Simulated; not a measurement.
# Br4Ba4H4, PBE: a self-consistent calculation at fixed positions

Program: an electronic-structure code (development build), plane waves with its own PAW datasets. The cell is a slab in vacuum. It was generated, and needn't be a real material.

## Input

Lengths are in Å, energies in eV and positions fractional. Keys for the starting density, mixing and convergence are left out.

```yaml
crystal:
  lattice:
    - [6.546533, 0.0, 0.0]
    - [3.684853, 8.0335, 0.0]
    - [0.0, 0.0, 15.692867]
  atoms:
    - { symbol: Br, position: [0.964223, 0.579442, 0.117121] }
    - { symbol: Br, position: [0.539094, 0.447964, 0.313534] }
    - { symbol: Br, position: [0.609226, 0.2982, 0.064435] }
    - { symbol: Br, position: [0.17466, 0.181428, 0.256761] }
    - { symbol: Ba, position: [0.168472, 0.16512, 0.04049] }
    - { symbol: Ba, position: [0.723246, 0.056251, 0.220966] }
    - { symbol: Ba, position: [0.384369, 0.717737, 0.151354] }
    - { symbol: Ba, position: [0.973434, 0.590283, 0.341145] }
    - { symbol: H, position: [0.530627, 0.958488, 0.094083] }
    - { symbol: H, position: [0.094406, 0.821953, 0.281437] }
    - { symbol: H, position: [0.033146, 0.934855, 0.093722] }
    - { symbol: H, position: [0.588272, 0.810573, 0.287161] }
kpoints:
  mp_grid: { grid: [3, 3, 1], shift: [0.5, 0.0, 0.0] }
magnetization:
  spin_polarized: false
scf:
  occupations: { method: fermi_dirac }
  lower_state_search: "off"
hamiltonian:
  pseudopotentials: { kind: paw }
  xc: pbe
basis:
  ecutwfc: 420
```

## Result

- Free energy: -35008.4338 eV per cell, -2917.3695 eV per atom (its zero depends on the PAW datasets)
- Energy extrapolated to zero smearing: -35008.4338 eV per cell
- Valence electrons: 72
- k-points at the start of the run: 5
- Spin: not polarised

Electrons near each atom are the smooth valence density's integral over a sphere (radii in Å: Br 1.40, Ba 1.40, H 0.66). The spheres may overlap, only waves up to 11 Å⁻¹ are summed, and the values aren't ionic charges.

| Atom | Electrons |
|---|---|
| Br 1 | 6.06 |
| Br 2 | 6.08 |
| Br 3 | 6.09 |
| Br 4 | 6.07 |
| Ba 5 | 7.32 |
| Ba 6 | 7.33 |
| Ba 7 | 7.32 |
| Ba 8 | 7.30 |
| H 9 | 0.63 |
| H 10 | 0.62 |
| H 11 | 0.63 |
| H 12 | 0.61 |

Long-wave Fourier components of the smooth valence density, as the integral over the cell of the density times exp(-iG·r), in electrons:

| h k l | d, Å | Re | Im |
|---|---|---|---|
| 0 0 1 | 15.693 | 21.0 | -51.2 |
| 0 1 0 | 8.034 | -4.49 | -5.49 |
| 0 0 2 | 7.846 | -13.5 | -14.2 |
| 0 1 1 | 7.151 | 5.72 | -3.09 |
| 0 1 -1 | 7.151 | 5.67 | -10.3 |
| 1 1 0 | 6.167 | -1.48 | 0.13 |
| 1 0 0 | 5.950 | 1.97 | -1.46 |
| 1 1 1 | 5.740 | 3.93 | -3.55 |
| 1 1 -1 | 5.740 | -0.50 | -4.58 |
| 0 1 2 | 5.613 | -0.81 | -12.5 |
| 0 1 -2 | 5.613 | 0.07 | 1.69 |
| 1 0 1 | 5.564 | -0.57 | -4.40 |
| 1 0 -1 | 5.564 | -2.09 | -3.05 |
| 0 0 3 | 5.231 | 7.02 | -4.35 |

This state isn't known to be the ground state.
